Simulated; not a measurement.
# SnF2N2H4, a composed functional: a self-consistent calculation at fixed positions

Program: an electronic-structure code (development build), plane waves with its own PAW datasets. The cell is a slab in vacuum. It was generated, and needn't be a real material.

## Input

Lengths are in Å, energies in eV and positions fractional. Keys for the starting density, mixing and convergence are left out.

```yaml
crystal:
  lattice:
    - [3.310673, 0.0, 0.0]
    - [0.105471, -5.197505, 0.0]
    - [0.0, 0.0, 21.27623262]
  atoms:
    - { symbol: Sn, position: [0.921166, 0.030863, 0.39950682] }
    - { symbol: F, position: [0.409479, 0.972269, 0.59275476] }
    - { symbol: F, position: [0.937566, 0.330705, 0.46431797] }
    - { symbol: "N", position: [0.428564, 0.859102, 0.45967476] }
    - { symbol: "N", position: [0.931464, 0.46993, 0.60049318] }
    - { symbol: H, position: [0.438278, 0.649756, 0.45773917] }
    - { symbol: H, position: [0.901431, 0.662447, 0.59971095] }
    - { symbol: H, position: [0.409795, 0.899424, 0.50328312] }
    - { symbol: H, position: [0.918361, 0.405957, 0.55210038] }
kpoints:
  mp_grid: { grid: [5, 4, 1], shift: [0.5, 0.0, 0.0] }
magnetization:
  spin_polarized: false
scf:
  occupations: { method: methfessel_paxton, width: 0.0362 }
  lower_state_search: "off"
hamiltonian:
  pseudopotentials: { kind: paw }
  xc: { exchange: { pbe: 0.52, rpw86: 0.48 }, correlation: pbe }
efield:
  axis: 3
  dipole_correction: true
  amplitude: -0.052
basis:
  ecutwfc: 420
```

## Result

- Free energy: -8503.6108 eV per cell, -944.8456 eV per atom (its zero depends on the PAW datasets)
- Energy extrapolated to zero smearing: -8503.6101 eV per cell
- Valence electrons: 42
- k-points at the start of the run: 11
- Spin: not polarised

Electrons near each atom are the smooth valence density's integral over a sphere (radii in Å: Sn 1.40, F 0.96, N 1.02, H 0.66). The spheres may overlap, only waves up to 11 Å⁻¹ are summed, and the values aren't ionic charges.

| Atom | Electrons |
|---|---|
| Sn 1 | 12.20 |
| F 2 | 6.45 |
| F 3 | 6.67 |
| N 4 | 5.26 |
| N 5 | 4.77 |
| H 6 | 0.83 |
| H 7 | 0.98 |
| H 8 | 1.07 |
| H 9 | 0.84 |

Long-wave Fourier components of the smooth valence density, as its integral over the cell times exp(-iG·r), in electrons:

| h k l | d, Å | Re | Im |
|---|---|---|---|
| 0 0 1 | 21.276 | -36.2 | -3.41 |
| 0 0 2 | 10.638 | 21.4 | 5.87 |
| 0 0 3 | 7.092 | -3.74 | -7.13 |
| 0 0 4 | 5.319 | -10.1 | 7.67 |
| 0 1 0 | 5.197 | 12.1 | -2.87 |
| 0 1 1 | 5.049 | -11.6 | -3.19 |
| 0 1 -1 | 5.049 | -7.87 | 8.22 |
| 0 1 2 | 4.670 | 6.63 | 6.97 |
| 0 1 -2 | 4.670 | 0.61 | -10.3 |
| 0 0 5 | 4.255 | 16.1 | -8.12 |
| 0 1 3 | 4.192 | 0.36 | -6.79 |
| 0 1 -3 | 4.192 | 6.64 | 8.20 |
| 0 1 4 | 3.717 | -6.38 | 3.16 |
| 0 1 -4 | 3.717 | -11.1 | -3.37 |

This state isn't known to be the ground state.
